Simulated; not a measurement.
# NiAgO2, a composed functional: a self-consistent calculation at fixed positions

Program: an electronic-structure code (development build), plane waves with its own PAW datasets. The cell is strained, with displaced atoms. It was generated, and needn't be a real material.

## Input

Lengths are in Å, energies in eV and positions fractional. Keys for the starting density, mixing and convergence are left out.

```yaml
crystal:
  lattice:
    - [2.958446, -0.067142, -0.000376]
    - [-1.537369, 2.636484, -0.103114]
    - [0.037981, -1.983796, 6.267969]
  atoms:
    - { symbol: Ni, position: [0.514118, 0.997582, 0.497634], spin: 2.0 }
    - { symbol: Ag, position: [0.998118, 0.009416, 0.000597] }
    - { symbol: O, position: [0.120203, 0.227196, 0.346105] }
    - { symbol: O, position: [0.877659, 0.769593, 0.657573] }
kpoints:
  mp_grid: { grid: [4, 4, 2], shift: [0, 0, 0] }
magnetization:
  spin_polarized: true
scf:
  occupations: { method: fermi_dirac }
hamiltonian:
  pseudopotentials: { kind: paw }
  xc:
    exchange: pbe
    correlation: pbe
    exx: { coeff: 0.189, omega: 0.282 }
basis:
  ecutwfc: 420
```

## Result

The hybrid ran on the mesh above. Its free energy and density were then corrected to a 7×7×3 mesh, by adding the change that a PBE run showed between the two meshes.

- Free energy: -14563.1175 eV per cell, -3640.7794 eV per atom (its zero depends on the PAW datasets)
- Valence electrons: 49
- k-points at the start of the run: 20
- Spin: collinear
- Total spin moment of the cell: about 1.0 μB

Electrons near each atom are the smooth valence density's integral over a sphere (radii in Å: Ni 1.38, Ag 1.40, O 0.95). The spheres may overlap, only waves up to 11 Å⁻¹ are summed, and the values aren't ionic charges. The spin moments are the program's own, from other spheres that don't overlap.

| Atom | Electrons | Spin moment, μB |
|---|---|---|
| Ni 1 | 18.20 | 0.98 |
| Ag 2 | 18.06 | -0.01 |
| O 3 | 5.67 | 0.00 |
| O 4 | 5.65 | -0.01 |

Long-wave Fourier components of the smooth valence density, as its integral over the cell times exp(-iG·r), in electrons:

| h k l | d, Å | Re | Im |
|---|---|---|---|
| 0 0 1 | 6.184 | -5.81 | -0.23 |
| 0 0 2 | 3.092 | 23.1 | 0.38 |
| 0 1 -1 | 2.598 | 4.73 | -0.49 |
| 1 -1 0 | 2.581 | 4.97 | 2.06 |
| 1 -1 1 | 2.546 | 23.9 | -0.37 |
| 1 0 0 | 2.484 | 4.20 | 1.23 |
| 1 0 -1 | 2.458 | 23.9 | -1.05 |
| 0 1 0 | 2.449 | 23.7 | -0.44 |
| 0 1 -2 | 2.345 | 14.9 | -0.93 |
| 1 -1 -1 | 2.245 | 14.4 | -0.69 |
| 1 -1 2 | 2.179 | -7.50 | 1.57 |
| 1 0 1 | 2.177 | 14.0 | -0.72 |
| 1 0 -2 | 2.126 | -7.65 | 1.30 |
| 0 0 3 | 2.062 | 4.32 | -0.79 |

This state isn't known to be the ground state.
